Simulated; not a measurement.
# Mo2Ni8, PBE: a self-consistent calculation at fixed positions

Program: an electronic-structure code (development build), plane waves with its own PAW datasets. The cell is strained, with displaced atoms. It was generated, and needn't be a real material.

## Input

Lengths are in Å, energies in eV and positions fractional. Keys for the starting density, mixing and convergence are left out.

```yaml
crystal:
  lattice:
    - [-2.862538, 3.101546, 5.513933]
    - [2.867476, -3.007482, 1.790297]
    - [2.786055, 2.928529, -1.786335]
  atoms:
    - { symbol: Mo, position: [0.034248, 0.994778, 0.063224] }
    - { symbol: Mo, position: [0.521142, 0.55038, 0.037282] }
    - { symbol: Ni, position: [0.193356, 0.01204, 0.58123] }
    - { symbol: Ni, position: [0.674384, 0.535336, 0.606943] }
    - { symbol: Ni, position: [0.072566, 0.478149, 0.765527] }
    - { symbol: Ni, position: [0.605609, 0.987911, 0.75041] }
    - { symbol: Ni, position: [0.298863, 0.521777, 0.462803] }
    - { symbol: Ni, position: [0.768246, 0.93883, 0.412068] }
    - { symbol: Ni, position: [0.394722, 0.978835, 0.273875] }
    - { symbol: Ni, position: [0.912716, 0.523544, 0.212804] }
kpoints:
  mp_grid: { grid: [3, 4, 5], shift: [0.0, 0.0, 0.5] }
magnetization:
  spin_polarized: false
scf:
  occupations: { method: fermi_dirac }
  lower_state_search: "off"
hamiltonian:
  pseudopotentials: { kind: paw }
  xc: pbe
basis:
  ecutwfc: 420
```

## Result

- Free energy: -56627.0474 eV per cell, -5662.7047 eV per atom (its zero depends on the PAW datasets)
- Energy extrapolated to zero smearing: -56626.8649 eV per cell
- Valence electrons: 172
- k-points at the start of the run: 31
- Spin: not polarised

Electrons near each atom are the smooth valence density's integral over a sphere (radii in Å: Mo 1.40, Ni 1.38). The spheres may overlap, only waves up to 11 Å⁻¹ are summed, and the values aren't ionic charges.

| Atom | Electrons |
|---|---|
| Mo 1 | 12.83 |
| Mo 2 | 12.91 |
| Ni 3 | 18.16 |
| Ni 4 | 18.16 |
| Ni 5 | 17.73 |
| Ni 6 | 18.14 |
| Ni 7 | 18.05 |
| Ni 8 | 18.42 |
| Ni 9 | 18.11 |
| Ni 10 | 17.89 |

Long-wave Fourier components of the smooth valence density, as the integral over the cell of the density times exp(-iG·r), in electrons:

| h k l | d, Å | Re | Im |
|---|---|---|---|
| 1 0 0 | 6.304 | -2.22 | 0.27 |
| 0 1 0 | 4.198 | -0.04 | 17.0 |
| 1 -1 0 | 4.165 | -3.36 | 3.63 |
| 1 0 -1 | 4.133 | 11.1 | 7.34 |
| 0 0 1 | 4.053 | -31.7 | -0.20 |
| 0 1 -1 | 3.462 | -13.3 | 1.94 |
| 2 0 0 | 3.152 | -6.85 | -13.4 |
| 1 1 -1 | 3.082 | 6.20 | -2.70 |
| 1 1 0 | 3.070 | -22.6 | -8.97 |
| 2 0 -1 | 3.064 | -8.97 | 3.64 |
| 2 -1 0 | 3.030 | -8.02 | -1.28 |
| 1 -1 1 | 2.990 | -17.8 | -4.76 |
| 1 0 1 | 2.968 | 6.98 | 2.80 |
| 1 -1 -1 | 2.826 | 2.68 | -4.96 |

This state isn't known to be the ground state. Spin polarisation was switched off, and a magnetic state may lie much lower.
